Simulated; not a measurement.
# PdHgCl6Cs2, a composed functional: a self-consistent calculation at fixed positions

Program: an electronic-structure code (development build), plane waves with its own PAW datasets. The cell is strained, with displaced atoms. It was generated, and needn't be a real material.

## Input

Lengths are in Å, energies in eV and positions fractional. Keys for the starting density, mixing and convergence are left out.

```yaml
crystal:
  lattice:
    - [0.000457, 7.178992, -0.055287]
    - [7.058936, 0.000457, -0.061718]
    - [3.574848, 3.630171, -5.415529]
  atoms:
    - { symbol: Pd, position: [0.007794, 0.999699, 0.987431] }
    - { symbol: Hg, position: [0.504708, 0.505573, 0.991395] }
    - { symbol: Cl, position: [0.291836, 0.296789, 0.42673] }
    - { symbol: Cl, position: [0.702254, 0.688037, 0.590209] }
    - { symbol: Cs, position: [0.743099, 0.260634, 0.497016] }
    - { symbol: Cs, position: [0.243158, 0.73829, 0.517004] }
    - { symbol: Cl, position: [0.225729, 0.223368, 0.001026] }
    - { symbol: Cl, position: [0.219616, 0.76365, 0.999295] }
    - { symbol: Cl, position: [0.792095, 0.78984, 0.996493] }
    - { symbol: Cl, position: [0.795858, 0.221319, 0.993855] }
kpoints:
  mp_grid: { grid: [3, 3, 4], shift: [0.5, 0.5, 0.5] }
magnetization:
  spin_polarized: false
scf:
  occupations: { method: fermi_dirac }
  lower_state_search: "off"
hamiltonian:
  pseudopotentials: { kind: paw }
  xc:
    exchange: { pbe: { weight: 1.0, kappa: 1.256, mu: 0.2056 } }
    correlation: { pbe: { weight: 1.0, beta: 0.0575 } }
basis:
  ecutwfc: 420
```

## Result

- Free energy: -38604.2464 eV per cell, -3860.4246 eV per atom (its zero depends on the PAW datasets)
- Energy extrapolated to zero smearing: -38604.2463 eV per cell
- Valence electrons: 98
- k-points at the start of the run: 18
- Spin: not polarised

Electrons near each atom are the smooth valence density's integral over a sphere (radii in Å: Pd 1.40, Hg 1.40, Cl 1.28, Cs 1.40). The spheres may overlap, only waves up to 11 Å⁻¹ are summed, and the values aren't ionic charges.

| Atom | Electrons |
|---|---|
| Pd 1 | 17.81 |
| Hg 2 | 18.78 |
| Cl 3 | 6.26 |
| Cl 4 | 6.40 |
| Cs 5 | 6.70 |
| Cs 6 | 6.70 |
| Cl 7 | 6.31 |
| Cl 8 | 6.33 |
| Cl 9 | 6.44 |
| Cl 10 | 6.36 |

Long-wave Fourier components of the smooth valence density, as its integral over the cell times exp(-iG·r), in electrons:

| h k l | d, Å | Re | Im |
|---|---|---|---|
| 1 0 1 | 6.006 | 1.51 | -0.04 |
| 0 1 1 | 5.941 | 0.58 | 1.00 |
| 1 0 0 | 5.922 | 0.47 | -0.63 |
| 0 1 0 | 5.848 | -2.32 | 0.39 |
| 0 0 1 | 5.356 | 33.0 | 3.52 |
| 1 -1 0 | 5.033 | 31.8 | -0.64 |
| 1 1 1 | 5.033 | 31.8 | 1.56 |
| 1 1 2 | 3.710 | 28.4 | 3.14 |
| 1 -1 -1 | 3.671 | 28.4 | -1.12 |
| 1 -1 1 | 3.665 | 28.9 | 2.36 |
| 1 1 0 | 3.626 | 29.1 | -0.84 |
| 2 0 1 | 3.589 | 28.1 | 1.31 |
| 0 2 1 | 3.529 | 27.1 | 0.54 |
| 1 0 2 | 3.217 | 6.35 | -0.23 |

This state isn't known to be the ground state.
